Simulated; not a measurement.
# SnYCu4Bi2, r2SCAN: a self-consistent calculation at fixed positions

Program: an electronic-structure code (development build), plane waves with its own PAW datasets. The cell is a known structure type with other elements put in, at an estimated volume. It was generated, and needn't be a real material.

## Input

Lengths are in Å, energies in eV and positions fractional. Keys for the starting density, mixing and convergence are left out.

```yaml
crystal:
  lattice:
    - [4.012169, 0.0, 0.0]
    - [0.0, 4.012169, 0.0]
    - [0.0, 0.0, 9.484816]
  atoms:
    - { symbol: Sn, position: [0.0, 0.0, 0.5] }
    - { symbol: "Y", position: [0.0, 0.0, 0.0] }
    - { symbol: Cu, position: [0.5, 0.0, 0.85] }
    - { symbol: Cu, position: [0.0, 0.5, 0.85] }
    - { symbol: Cu, position: [0.5, 0.0, 0.15] }
    - { symbol: Cu, position: [0.0, 0.5, 0.15] }
    - { symbol: Bi, position: [0.5, 0.5, 0.728] }
    - { symbol: Bi, position: [0.5, 0.5, 0.272] }
kpoints:
  mp_grid: { grid: [5, 5, 2], shift: [0.0, 0.0, 0.5] }
magnetization:
  spin_polarized: false
scf:
  occupations: { method: fermi_dirac }
  lower_state_search: "off"
hamiltonian:
  pseudopotentials: { kind: paw }
  xc: r2scan
basis:
  ecutwfc: 500
```

## Result

- Free energy: -61236.7867 eV per cell, -7654.5983 eV per atom (its zero depends on the PAW datasets)
- Energy extrapolated to zero smearing: -61236.7157 eV per cell
- Valence electrons: 131
- k-points at the start of the run: 6
- Spin: not polarised

Electrons near each atom are the smooth valence density's integral over a sphere (radii in Å: Sn 1.40, Y 1.40, Cu 1.40, Bi 1.40). The spheres may overlap, only waves up to 11 Å⁻¹ are summed, and the values aren't ionic charges.

| Atom | Electrons |
|---|---|
| Sn 1 | 11.97 |
| Y 2 | 9.64 |
| Cu 3 | 19.19 |
| Cu 4 | 19.19 |
| Cu 5 | 19.19 |
| Cu 6 | 19.19 |
| Bi 7 | 13.36 |
| Bi 8 | 13.36 |

Long-wave Fourier components of the smooth valence density, as its integral over the cell times exp(-iG·r), in electrons:

| h k l | d, Å | Re | Im |
|---|---|---|---|
| 0 0 1 | 9.485 | 36.5 | 0.00 |
| 0 0 2 | 4.742 | -23.8 | 0.00 |
| 0 1 0 | 4.012 | -3.54 | 0.00 |
| 1 0 0 | 4.012 | -3.54 | 0.00 |
| 0 1 1 | 3.695 | -0.26 | 0.00 |
| 0 1 -1 | 3.695 | -0.26 | 0.00 |
| 1 0 1 | 3.695 | -0.26 | 0.00 |
| 1 0 -1 | 3.695 | -0.26 | 0.00 |
| 0 0 3 | 3.162 | -52.7 | 0.00 |
| 0 1 2 | 3.063 | 29.2 | 0.00 |
| 0 1 -2 | 3.063 | 29.2 | 0.00 |
| 1 0 2 | 3.063 | 29.2 | 0.00 |
| 1 0 -2 | 3.063 | 29.2 | 0.00 |
| 1 1 0 | 2.837 | -29.4 | 0.00 |

This state isn't known to be the ground state.
